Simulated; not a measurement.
# SCSeH2, B3LYP: a self-consistent calculation at fixed positions

Program: an electronic-structure code (development build), plane waves with its own PAW datasets. The system is an isolated atom, molecule or cluster in a periodic box.

## Input

Lengths are in Å, energies in eV and positions fractional. Keys for the starting density, mixing and convergence are left out.

```yaml
crystal:
  lattice:
    - [13.352353, 0.0, 0.0]
    - [0.0, 13.093486, 0.0]
    - [0.0, 0.0, 13.795716]
  atoms:
    - { symbol: S, position: [0.409904972, 0.449298662, 0.513744276] }
    - { symbol: C, position: [0.522444591, 0.471010905, 0.448323457] }
    - { symbol: Se, position: [0.590095028, 0.581990922, 0.466992361] }
    - { symbol: H, position: [0.443038316, 0.480238645, 0.603268457] }
    - { symbol: H, position: [0.548395351, 0.418009078, 0.396731543] }
kpoints:
  mp_grid: { grid: [1, 1, 1], shift: [0, 0, 0] }
magnetization:
  spin_polarized: false
scf:
  occupations: { method: fermi_dirac }
hamiltonian:
  pseudopotentials: { kind: paw }
  xc: b3lyp
basis:
  ecutwfc: 420
```

## Result

- Free energy: -6668.9654 eV per cell, -1333.7931 eV per atom (its zero depends on the PAW datasets)
- Valence electrons: 28
- k-points at the start of the run: 1
- Spin: not polarised

Electrons near each atom are the smooth valence density's integral over a sphere (radii in Å: S 1.32, C 1.06, Se 1.40, H 0.66). The spheres may overlap, only waves up to 11 Å⁻¹ are summed, and the values aren't ionic charges.

| Atom | Electrons |
|---|---|
| S 1 | 5.63 |
| C 2 | 4.25 |
| Se 3 | 15.30 |
| H 4 | 0.73 |
| H 5 | 0.92 |

Long-wave Fourier components of the smooth valence density, as its integral over the cell times exp(-iG·r), in electrons:

| h k l | d, Å | Re | Im |
|---|---|---|---|
| 0 0 1 | 13.796 | -26.3 | -3.99 |
| 1 0 0 | 13.352 | -23.7 | 5.83 |
| 0 1 0 | 13.094 | -24.6 | 4.69 |
| 1 0 1 | 9.595 | 24.7 | -2.10 |
| 1 0 -1 | 9.595 | 19.7 | -8.99 |
| 0 1 1 | 9.497 | 24.5 | -1.14 |
| 0 1 -1 | 9.497 | 21.8 | -8.04 |
| 1 1 0 | 9.349 | 16.1 | -8.57 |
| 1 -1 0 | 9.349 | 25.6 | -1.08 |
| 1 1 1 | 7.739 | -18.2 | 5.91 |
| 1 1 -1 | 7.739 | -11.8 | 10.7 |
| 1 -1 1 | 7.739 | -25.3 | -2.70 |
| 1 -1 -1 | 7.739 | -23.0 | 4.53 |
| 0 0 2 | 6.898 | 21.9 | 7.21 |

This state isn't known to be the ground state.
